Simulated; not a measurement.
# LuS2K, r2SCAN: a self-consistent calculation at fixed positions

Program: an electronic-structure code (development build), plane waves with its own PAW datasets. The cell is a known structure type with other elements put in, at an estimated volume, with no exact symmetry. It was generated, and needn't be a real material.

## Input

Lengths are in Å, energies in eV and positions fractional. Keys for the starting density, mixing and convergence are left out.

```yaml
crystal:
  lattice:
    - [1.894084, 3.36105534, 0.00675778]
    - [-2.00556568, 3.42541951, 0.01786007]
    - [0.01598341, -2.23504631, 7.70328671]
  atoms:
    - { symbol: Lu, position: [0.507343, 0.508791, 0.482764] }
    - { symbol: S, position: [0.278708, 0.188204, 0.710007] }
    - { symbol: S, position: [0.800034, 0.766143, 0.314617] }
    - { symbol: K, position: [0.024671, 0.939962, 0.989719] }
kpoints:
  mp_grid: { grid: [6, 5, 3], shift: [0.5, 0.5, 0.5] }
magnetization:
  spin_polarized: false
scf:
  occupations: { method: fermi_dirac }
  lower_state_search: "off"
hamiltonian:
  pseudopotentials: { kind: paw }
  xc: r2scan
basis:
  ecutwfc: 500
```

## Result

- Free energy: -18105.9730 eV per cell, -4526.4933 eV per atom (its zero depends on the PAW datasets)
- Energy extrapolated to zero smearing: -18105.9730 eV per cell
- Valence electrons: 46
- k-points at the start of the run: 45
- Spin: not polarised

Electrons near each atom are the smooth valence density's integral over a sphere (radii in Å: Lu 1.40, S 1.32, K 1.40). The spheres may overlap, only waves up to 11 Å⁻¹ are summed, and the values aren't ionic charges.

| Atom | Electrons |
|---|---|
| Lu 1 | 22.84 |
| S 2 | 5.36 |
| S 3 | 5.51 |
| K 4 | 7.85 |

Long-wave Fourier components of the smooth valence density, as its integral over the cell times exp(-iG·r), in electrons:

| h k l | d, Å | Re | Im |
|---|---|---|---|
| 0 0 1 | 7.711 | -18.6 | -1.63 |
| 0 0 2 | 3.856 | 18.9 | 5.87 |
| 0 1 0 | 3.396 | -11.5 | 3.33 |
| 1 1 -1 | 3.353 | -12.2 | 4.65 |
| 1 0 0 | 3.298 | -12.2 | -0.12 |
| 0 1 -1 | 3.280 | 16.9 | -2.64 |
| 1 1 0 | 3.261 | 17.3 | -0.01 |
| 1 0 -1 | 3.204 | 17.1 | -2.91 |
| 0 1 1 | 2.960 | 26.0 | 3.31 |
| 1 1 -2 | 2.917 | 25.8 | -4.55 |
| 1 0 1 | 2.886 | 26.0 | -0.92 |
| 1 1 1 | 2.745 | -9.15 | 0.72 |
| 0 1 -2 | 2.744 | -9.43 | 6.08 |
| 1 0 -2 | 2.706 | -8.76 | 2.68 |

This state isn't known to be the ground state.
